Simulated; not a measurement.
# Ru2Tb4S8, r2SCAN: a self-consistent calculation at fixed positions

Program: an electronic-structure code (development build), plane waves with its own PAW datasets. The cell is a known structure type with other elements put in, then strained and with its atoms displaced. It was generated, and needn't be a real material.

## Input

Lengths are in Å, energies in eV and positions fractional. Keys for the starting density, mixing and convergence are left out.

```yaml
crystal:
  lattice:
    - [0.091537, 5.680409, 5.565915]
    - [5.73194, -0.00706, 5.664512]
    - [5.684449, 5.731515, 0.040431]
  atoms:
    - { symbol: Ru, position: [0.994321, 0.013075, 0.997185] }
    - { symbol: Ru, position: [0.257191, 0.260418, 0.255098] }
    - { symbol: Tb, position: [0.638157, 0.608882, 0.597891] }
    - { symbol: Tb, position: [0.130833, 0.618559, 0.623631] }
    - { symbol: Tb, position: [0.641159, 0.611982, 0.132428] }
    - { symbol: Tb, position: [0.608695, 0.11221, 0.639943] }
    - { symbol: S, position: [0.382745, 0.361183, 0.368289] }
    - { symbol: S, position: [0.367733, 0.878493, 0.889932] }
    - { symbol: S, position: [0.382364, 0.371618, 0.87609] }
    - { symbol: S, position: [0.897085, 0.393955, 0.859549] }
    - { symbol: S, position: [0.883757, 0.355814, 0.375107] }
    - { symbol: S, position: [0.868799, 0.907585, 0.879639] }
    - { symbol: S, position: [0.378192, 0.866553, 0.378752] }
    - { symbol: S, position: [0.872426, 0.85887, 0.393793] }
kpoints:
  mp_grid: { grid: [3, 3, 3], shift: [0.0, 0.5, 0.0] }
magnetization:
  spin_polarized: false
scf:
  occupations: { method: gaussian, width: 0.1548 }
  lower_state_search: standard
hamiltonian:
  pseudopotentials: { kind: paw }
  xc: r2scan
basis:
  ecutwfc: 500
```

## Result

- Free energy: -58851.0424 eV per cell, -4203.6459 eV per atom (its zero depends on the PAW datasets)
- Energy extrapolated to zero smearing: -58850.9433 eV per cell
- Valence electrons: 156
- k-points at the start of the run: 14
- Spin: not polarised

Electrons near each atom are the smooth valence density's integral over a sphere (radii in Å: Ru 1.40, Tb 1.40, S 1.32). The spheres may overlap, only waves up to 11 Å⁻¹ are summed, and the values aren't ionic charges.

| Atom | Electrons |
|---|---|
| Ru 1 | 14.83 |
| Ru 2 | 14.90 |
| Tb 3 | 16.73 |
| Tb 4 | 16.76 |
| Tb 5 | 16.71 |
| Tb 6 | 16.73 |
| S 7 | 5.46 |
| S 8 | 5.35 |
| S 9 | 5.35 |
| S 10 | 5.40 |
| S 11 | 5.40 |
| S 12 | 5.37 |
| S 13 | 5.34 |
| S 14 | 5.35 |

Long-wave Fourier components of the smooth valence density, as its integral over the cell times exp(-iG·r), in electrons:

| h k l | d, Å | Re | Im |
|---|---|---|---|
| 0 1 0 | 6.590 | -11.2 | 5.78 |
| 1 1 1 | 6.578 | -9.23 | -8.16 |
| 0 0 1 | 6.514 | -11.3 | 8.04 |
| 1 0 0 | 6.436 | -9.01 | 9.82 |
| 1 0 1 | 5.709 | 3.52 | 1.65 |
| 0 1 1 | 5.661 | 5.29 | 0.74 |
| 1 1 0 | 5.593 | -3.36 | 0.65 |
| 1 1 2 | 4.036 | 24.4 | -4.95 |
| 1 2 1 | 4.029 | 24.3 | -6.68 |
| 0 1 -1 | 4.016 | 23.6 | -6.49 |
| 1 -1 0 | 4.004 | 22.6 | -2.11 |
| 2 1 1 | 3.975 | 22.7 | -3.84 |
| 1 0 -1 | 3.930 | 22.4 | -1.03 |
| 1 -1 1 | 3.444 | 24.7 | -29.9 |

This state isn't known to be the ground state.
